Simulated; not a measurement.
# Ge6Li10, PBE: a self-consistent calculation at fixed positions

Program: an electronic-structure code (development build), plane waves with its own PAW datasets. The cell is a known structure type with other elements put in, at an estimated volume. It was generated, and needn't be a real material.

## Input

Lengths are in Å, energies in eV and positions fractional. Keys for the starting density, mixing and convergence are left out.

```yaml
crystal:
  lattice:
    - [7.068081, 0.0, 0.0]
    - [-3.534041, 6.12114, 0.0]
    - [0.0, 0.0, 5.294165]
  atoms:
    - { symbol: Ge, position: [0.6045, 0.0, 0.25] }
    - { symbol: Ge, position: [0.6045, 0.6045, 0.75] }
    - { symbol: Ge, position: [0.0, 0.6045, 0.25] }
    - { symbol: Ge, position: [0.3955, 0.0, 0.75] }
    - { symbol: Ge, position: [0.3955, 0.3955, 0.25] }
    - { symbol: Ge, position: [0.0, 0.3955, 0.75] }
    - { symbol: Li, position: [0.24124, 0.0, 0.25] }
    - { symbol: Li, position: [0.24124, 0.24124, 0.75] }
    - { symbol: Li, position: [0.0, 0.24124, 0.25] }
    - { symbol: Li, position: [0.75876, 0.0, 0.75] }
    - { symbol: Li, position: [0.75876, 0.75876, 0.25] }
    - { symbol: Li, position: [0.0, 0.75876, 0.75] }
    - { symbol: Li, position: [0.6667, 0.3333, 0.0] }
    - { symbol: Li, position: [0.3334, 0.6667, 0.5] }
    - { symbol: Li, position: [0.3333, 0.6667, 0.0] }
    - { symbol: Li, position: [0.6666, 0.3333, 0.5] }
kpoints:
  mp_grid: { grid: [3, 3, 4], shift: [0.0, 0.0, 0.5] }
magnetization:
  spin_polarized: false
scf:
  occupations: { method: fermi_dirac }
  lower_state_search: "off"
hamiltonian:
  pseudopotentials: { kind: paw }
  xc: pbe
basis:
  ecutwfc: 420
```

## Result

- Free energy: -27819.3996 eV per cell, -1738.7125 eV per atom (its zero depends on the PAW datasets)
- Energy extrapolated to zero smearing: -27819.3497 eV per cell
- Valence electrons: 114
- k-points at the start of the run: 12
- Spin: not polarised

Electrons near each atom are the smooth valence density's integral over a sphere (radii in Å: Ge 1.40, Li 1.40). The spheres may overlap, only waves up to 11 Å⁻¹ are summed, and the values aren't ionic charges.

| Atom | Electrons |
|---|---|
| Ge 1 | 12.91 |
| Ge 2 | 12.91 |
| Ge 3 | 12.91 |
| Ge 4 | 12.91 |
| Ge 5 | 12.91 |
| Ge 6 | 12.91 |
| Li 7 | 2.98 |
| Li 8 | 2.98 |
| Li 9 | 2.98 |
| Li 10 | 2.98 |
| Li 11 | 2.98 |
| Li 12 | 2.98 |
| Li 13 | 3.28 |
| Li 14 | 3.28 |
| Li 15 | 3.28 |
| Li 16 | 3.28 |

Long-wave Fourier components of the smooth valence density, as its integral over the cell times exp(-iG·r), in electrons:

| h k l | d, Å | Re | Im |
|---|---|---|---|
| 0 1 0 | 6.121 | -14.3 | 0.00 |
| 1 -1 0 | 6.121 | -14.3 | 0.00 |
| 1 0 0 | 6.121 | -14.3 | 0.00 |
| 1 1 0 | 3.534 | -23.4 | 0.00 |
| 1 -2 0 | 3.534 | -23.4 | 0.00 |
| 2 -1 0 | 3.534 | -23.4 | 0.00 |
| 0 2 0 | 3.061 | 21.8 | 0.00 |
| 2 -2 0 | 3.061 | 21.8 | 0.00 |
| 2 0 0 | 3.061 | 21.8 | 0.00 |
| 1 1 1 | 2.939 | 34.8 | 0.00 |
| 1 1 -1 | 2.939 | -34.8 | 0.00 |
| 1 -2 1 | 2.939 | 34.8 | 0.00 |
| 1 -2 -1 | 2.939 | -34.8 | 0.00 |
| 2 -1 1 | 2.939 | -34.8 | 0.00 |

This state isn't known to be the ground state.
